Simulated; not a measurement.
# Tb4Ge2Cd10, a composed functional: a self-consistent calculation at fixed positions

Program: an electronic-structure code (development build), plane waves with its own PAW datasets. The cell is a known structure type with other elements put in, then strained and with its atoms displaced. It was generated, and needn't be a real material.

## Input

Lengths are in Å, energies in eV and positions fractional. Keys for the starting density, mixing and convergence are left out.

```yaml
crystal:
  lattice:
    - [8.075998, -0.204811, 0.149198]
    - [-0.298471, 11.853616, 0.081216]
    - [0.073576, 0.027483, 4.009409]
  atoms:
    - { symbol: Tb, position: [0.42785, 0.173332, 0.544254] }
    - { symbol: Tb, position: [0.501225, 0.80767, 0.491352] }
    - { symbol: Tb, position: [0.029631, 0.334113, 0.506062] }
    - { symbol: Tb, position: [0.038273, 0.680762, 0.564376] }
    - { symbol: Ge, position: [0.992894, 0.98404, 0.005057] }
    - { symbol: Ge, position: [0.501601, 0.501228, 0.058992] }
    - { symbol: Cd, position: [0.807382, 0.094221, 0.504093] }
    - { symbol: Cd, position: [0.156638, 0.941024, 0.462833] }
    - { symbol: Cd, position: [0.346762, 0.422432, 0.483089] }
    - { symbol: Cd, position: [0.69982, 0.59666, 0.452567] }
    - { symbol: Cd, position: [0.221374, 0.166216, 0.038578] }
    - { symbol: Cd, position: [0.806122, 0.818268, 0.079612] }
    - { symbol: Cd, position: [0.665429, 0.301437, 0.989234] }
    - { symbol: Cd, position: [0.357651, 0.67844, 0.996337] }
    - { symbol: Cd, position: [0.521937, 0.018324, 0.946575] }
    - { symbol: Cd, position: [0.95929, 0.474903, 0.964671] }
kpoints:
  mp_grid: { grid: [3, 2, 5], shift: [0.5, 0.5, 0.0] }
magnetization:
  spin_polarized: false
scf:
  occupations: { method: fermi_dirac }
  lower_state_search: "off"
hamiltonian:
  pseudopotentials: { kind: paw }
  xc:
    exchange: { pbe: { weight: 1.0, kappa: 0.484, mu: 0.1338 } }
    correlation: pbe
basis:
  ecutwfc: 420
```

## Result

- Free energy: -129600.4664 eV per cell, -8100.0292 eV per atom (its zero depends on the PAW datasets)
- Energy extrapolated to zero smearing: -129598.7002 eV per cell
- Valence electrons: 304
- k-points at the start of the run: 15
- Spin: not polarised

Electrons near each atom are the smooth valence density's integral over a sphere (radii in Å: Tb 1.40, Ge 1.40, Cd 1.40). The spheres may overlap, only waves up to 11 Å⁻¹ are summed, and the values aren't ionic charges.

| Atom | Electrons |
|---|---|
| Tb 1 | 17.18 |
| Tb 2 | 16.98 |
| Tb 3 | 17.01 |
| Tb 4 | 16.86 |
| Ge 5 | 13.11 |
| Ge 6 | 13.20 |
| Cd 7 | 18.70 |
| Cd 8 | 18.93 |
| Cd 9 | 19.02 |
| Cd 10 | 18.85 |
| Cd 11 | 19.01 |
| Cd 12 | 18.87 |
| Cd 13 | 18.72 |
| Cd 14 | 18.99 |
| Cd 15 | 18.89 |
| Cd 16 | 18.96 |

Long-wave Fourier components of the smooth valence density, as its integral over the cell times exp(-iG·r), in electrons:

| h k l | d, Å | Re | Im |
|---|---|---|---|
| 0 1 0 | 11.841 | 2.42 | -4.03 |
| 1 0 0 | 8.064 | -10.5 | -1.79 |
| 1 -1 0 | 6.829 | 12.7 | -5.31 |
| 1 1 0 | 6.513 | -7.29 | -1.64 |
| 0 2 0 | 5.921 | 9.30 | -8.72 |
| 1 -2 0 | 4.893 | 13.0 | -14.8 |
| 1 2 0 | 4.661 | 9.83 | 19.1 |
| 2 0 0 | 4.032 | 25.1 | 11.2 |
| 0 0 1 | 4.007 | -3.53 | -5.99 |
| 0 3 0 | 3.947 | 4.86 | -18.3 |
| 2 -1 0 | 3.877 | -4.38 | -19.6 |
| 0 1 1 | 3.813 | 10.3 | -2.00 |
| 0 1 -1 | 3.778 | -6.28 | -4.02 |
| 2 1 0 | 3.759 | -15.3 | -3.04 |

This state isn't known to be the ground state.
